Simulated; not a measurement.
# BCu2C2, a composed functional: a self-consistent calculation at fixed positions

Program: an electronic-structure code (development build), plane waves with its own PAW datasets. The cell is a known structure type with other elements put in, at an estimated volume. It was generated, and needn't be a real material.

## Input

Lengths are in Å, energies in eV and positions fractional. Keys for the starting density, mixing and convergence are left out.

```yaml
crystal:
  lattice:
    - [0.0, 3.017575, 0.0]
    - [3.017575, 0.0, 0.0]
    - [1.508787, 1.508787, -4.842283]
  atoms:
    - { symbol: B, position: [0.0, 0.0, 0.0] }
    - { symbol: Cu, position: [0.34759, 0.34759, 0.30482] }
    - { symbol: Cu, position: [0.65241, 0.65241, 0.69518] }
    - { symbol: C, position: [0.13816, 0.13816, 0.72368] }
    - { symbol: C, position: [0.86184, 0.86184, 0.27632] }
kpoints:
  mp_grid: { grid: [4, 4, 2], shift: [0, 0, 0] }
magnetization:
  spin_polarized: false
scf:
  occupations: { method: methfessel_paxton, width: 0.1154 }
hamiltonian:
  pseudopotentials: { kind: paw }
  xc:
    exchange: hjs_pbesol
    correlation: pbesol
    exx: { coeff: 0.224, omega: 0.185 }
basis:
  ecutwfc: 420
```

## Result

The hybrid ran on the mesh above. Its free energy and density were then corrected to a 6×6×4 mesh, by adding the change that a PBEsol run showed between the two meshes.

- Free energy: -13837.3671 eV per cell, -2767.4734 eV per atom (its zero depends on the PAW datasets)
- Valence electrons: 49
- k-points at the start of the run: 14
- Spin: not polarised

Electrons near each atom are the smooth valence density's integral over a sphere (radii in Å: B 1.15, Cu 1.40, C 1.06). The spheres may overlap, only waves up to 11 Å⁻¹ are summed, and the values aren't ionic charges.

| Atom | Electrons |
|---|---|
| B 1 | 4.21 |
| Cu 2 | 19.02 |
| Cu 3 | 19.02 |
| C 4 | 4.12 |
| C 5 | 4.12 |

Long-wave Fourier components of the smooth valence density, as its integral over the cell times exp(-iG·r), in electrons:

| h k l | d, Å | Re | Im |
|---|---|---|---|
| 0 0 1 | 4.842 | -10.4 | 0.00 |
| 0 1 0 | 2.881 | -12.1 | 0.00 |
| 0 1 1 | 2.881 | -12.1 | 0.00 |
| 1 0 0 | 2.881 | -12.1 | 0.00 |
| 1 0 1 | 2.881 | -12.1 | 0.00 |
| 0 0 2 | 2.421 | -22.5 | 0.00 |
| 0 1 2 | 2.204 | 21.8 | 0.00 |
| 0 1 -1 | 2.204 | 21.8 | 0.00 |
| 1 0 2 | 2.204 | 21.8 | 0.00 |
| 1 0 -1 | 2.204 | 21.8 | 0.00 |
| 1 -1 0 | 2.134 | 27.5 | 0.00 |
| 1 1 1 | 2.134 | 27.5 | 0.00 |
| 1 1 0 | 1.953 | -7.36 | 0.00 |
| 1 -1 1 | 1.953 | -7.36 | 0.00 |

This state isn't known to be the ground state.
